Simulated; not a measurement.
# SbBaF6, PBE: a self-consistent calculation at fixed positions

Program: an electronic-structure code (development build), plane waves with its own PAW datasets. The cell is a known structure type with other elements put in, then strained and with its atoms displaced. It was generated, and needn't be a real material.

## Input

Lengths are in Å, energies in eV and positions fractional. Keys for the starting density, mixing and convergence are left out.

```yaml
crystal:
  lattice:
    - [0.044601, 4.313544, 4.297837]
    - [4.340228, 0.003671, 4.338767]
    - [4.309476, 4.323722, 0.034423]
  atoms:
    - { symbol: Sb, position: [0.011639, 0.978077, 0.027423] }
    - { symbol: Ba, position: [0.493161, 0.488578, 0.495963] }
    - { symbol: F, position: [0.762832, 0.249209, 0.231142] }
    - { symbol: F, position: [0.223163, 0.767116, 0.254022] }
    - { symbol: F, position: [0.217234, 0.764388, 0.769655] }
    - { symbol: F, position: [0.78413, 0.19312, 0.799943] }
    - { symbol: F, position: [0.21664, 0.234526, 0.775818] }
    - { symbol: F, position: [0.764091, 0.772049, 0.21112] }
kpoints:
  mp_grid: { grid: [4, 4, 4], shift: [0.5, 0.0, 0.5] }
magnetization:
  spin_polarized: false
scf:
  occupations: { method: gaussian, width: 0.036 }
  lower_state_search: "off"
hamiltonian:
  pseudopotentials: { kind: paw }
  xc: pbe
basis:
  ecutwfc: 420
```

## Result

- Free energy: -17287.8256 eV per cell, -2160.9782 eV per atom (its zero depends on the PAW datasets)
- Energy extrapolated to zero smearing: -17287.8241 eV per cell
- Valence electrons: 67
- k-points at the start of the run: 32
- Spin: not polarised

Electrons near each atom are the smooth valence density's integral over a sphere (radii in Å: Sb 1.40, Ba 1.40, F 0.96). The spheres may overlap, only waves up to 11 Å⁻¹ are summed, and the values aren't ionic charges.

| Atom | Electrons |
|---|---|
| Sb 1 | 13.75 |
| Ba 2 | 7.67 |
| F 3 | 6.77 |
| F 4 | 6.82 |
| F 5 | 6.73 |
| F 6 | 6.75 |
| F 7 | 6.77 |
| F 8 | 6.76 |

Long-wave Fourier components of the smooth valence density, as its integral over the cell times exp(-iG·r), in electrons:

| h k l | d, Å | Re | Im |
|---|---|---|---|
| 1 1 1 | 5.005 | 7.61 | -2.06 |
| 0 1 0 | 4.999 | 10.2 | 1.40 |
| 0 0 1 | 4.952 | 11.0 | -2.26 |
| 1 0 0 | 4.936 | 11.4 | -0.89 |
| 1 0 1 | 4.317 | 29.7 | 2.08 |
| 0 1 1 | 4.302 | 29.2 | 0.43 |
| 1 1 0 | 4.301 | 29.4 | 2.39 |
| 1 2 1 | 3.068 | 1.41 | 1.29 |
| 1 1 2 | 3.052 | 1.52 | 1.83 |
| 0 1 -1 | 3.049 | 2.69 | 0.10 |
| 2 1 1 | 3.044 | 1.90 | -0.65 |
| 1 -1 0 | 3.042 | 2.45 | -0.74 |
| 1 0 -1 | 3.015 | 2.17 | 1.65 |
| 1 2 2 | 2.609 | 3.18 | -1.74 |

This state isn't known to be the ground state.
